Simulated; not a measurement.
# Pr2Li6, PBE +U: a self-consistent calculation at fixed positions

Program: an electronic-structure code (development build), plane waves with its own PAW datasets. The cell is disordered. It was generated, and needn't be a real material.

## Input

Lengths are in Å, energies in eV and positions fractional. Keys for the starting density, mixing and convergence are left out.

```yaml
crystal:
  lattice:
    - [5.896574, -0.391448, -0.333575]
    - [0.767919, 5.111117, -0.439645]
    - [-0.418258, -0.277433, 5.537207]
  atoms:
    - { symbol: Pr, position: [0.320593, 0.440758, 0.144672] }
    - { symbol: Pr, position: [0.672635, 0.892622, 0.052849] }
    - { symbol: Li, position: [0.945609, 0.478767, 0.763316] }
    - { symbol: Li, position: [0.812886, 0.431968, 0.295713] }
    - { symbol: Li, position: [0.548769, 0.393727, 0.638987] }
    - { symbol: Li, position: [0.77546, 0.959309, 0.578059] }
    - { symbol: Li, position: [0.228467, 0.727649, 0.626278] }
    - { symbol: Li, position: [0.116838, 0.12816, 0.449248] }
kpoints:
  mp_grid: { grid: [3, 4, 4], shift: [0.5, 0.0, 0.5] }
magnetization:
  spin_polarized: false
scf:
  occupations: { method: fermi_dirac, width: 0.0709 }
hamiltonian:
  pseudopotentials: { kind: paw }
  xc: pbe
  hubbard:
    projectors: all-electron-ortho-atomic
    sites: [{ species: Pr, l: f, u_eff: 2.3 }]
basis:
  ecutwfc: 420
```

## Result

- Free energy: -15090.3191 eV per cell, -1886.2899 eV per atom (its zero depends on the PAW datasets)
- Energy extrapolated to zero smearing: -15090.2657 eV per cell
- Valence electrons: 44
- k-points at the start of the run: 24
- Spin: not polarised

Electrons near each atom are the smooth valence density's integral over a sphere (radii in Å: Pr 1.40, Li 1.40). The spheres may overlap, only waves up to 11 Å⁻¹ are summed, and the values aren't ionic charges.

| Atom | Electrons |
|---|---|
| Pr 1 | 10.45 |
| Pr 2 | 10.44 |
| Li 3 | 2.76 |
| Li 4 | 2.86 |
| Li 5 | 2.77 |
| Li 6 | 2.73 |
| Li 7 | 2.69 |
| Li 8 | 2.70 |

Eigenvalues of the Hubbard occupation matrices (for one spin):

- Pr 1 4f: 0.00 0.01 0.01 0.01 0.03 0.04 0.98
- Pr 2 4f: 0.01 0.01 0.01 0.01 0.03 0.03 0.98

Long-wave Fourier components of the smooth valence density, as its integral over the cell times exp(-iG·r), in electrons:

| h k l | d, Å | Re | Im |
|---|---|---|---|
| 1 0 0 | 5.856 | -5.45 | 2.09 |
| 0 0 1 | 5.464 | 6.70 | -6.70 |
| 0 1 0 | 5.120 | -4.29 | 0.86 |
| 1 0 -1 | 4.250 | -3.92 | -1.16 |
| 0 1 -1 | 4.017 | 2.18 | 1.02 |
| 1 1 0 | 3.995 | -4.32 | 8.94 |
| 1 0 1 | 3.781 | -8.10 | 5.18 |
| 1 -1 0 | 3.728 | 5.00 | 10.4 |
| 1 1 -1 | 3.554 | -10.9 | 3.98 |
| 0 1 1 | 3.507 | -2.62 | 5.05 |
| 1 -1 1 | 3.114 | 6.60 | 2.58 |
| 1 -1 -1 | 3.045 | -2.37 | 12.0 |
| 1 1 1 | 2.973 | -4.90 | 7.27 |
| 2 0 0 | 2.928 | -8.00 | -0.63 |

This state isn't known to be the ground state.
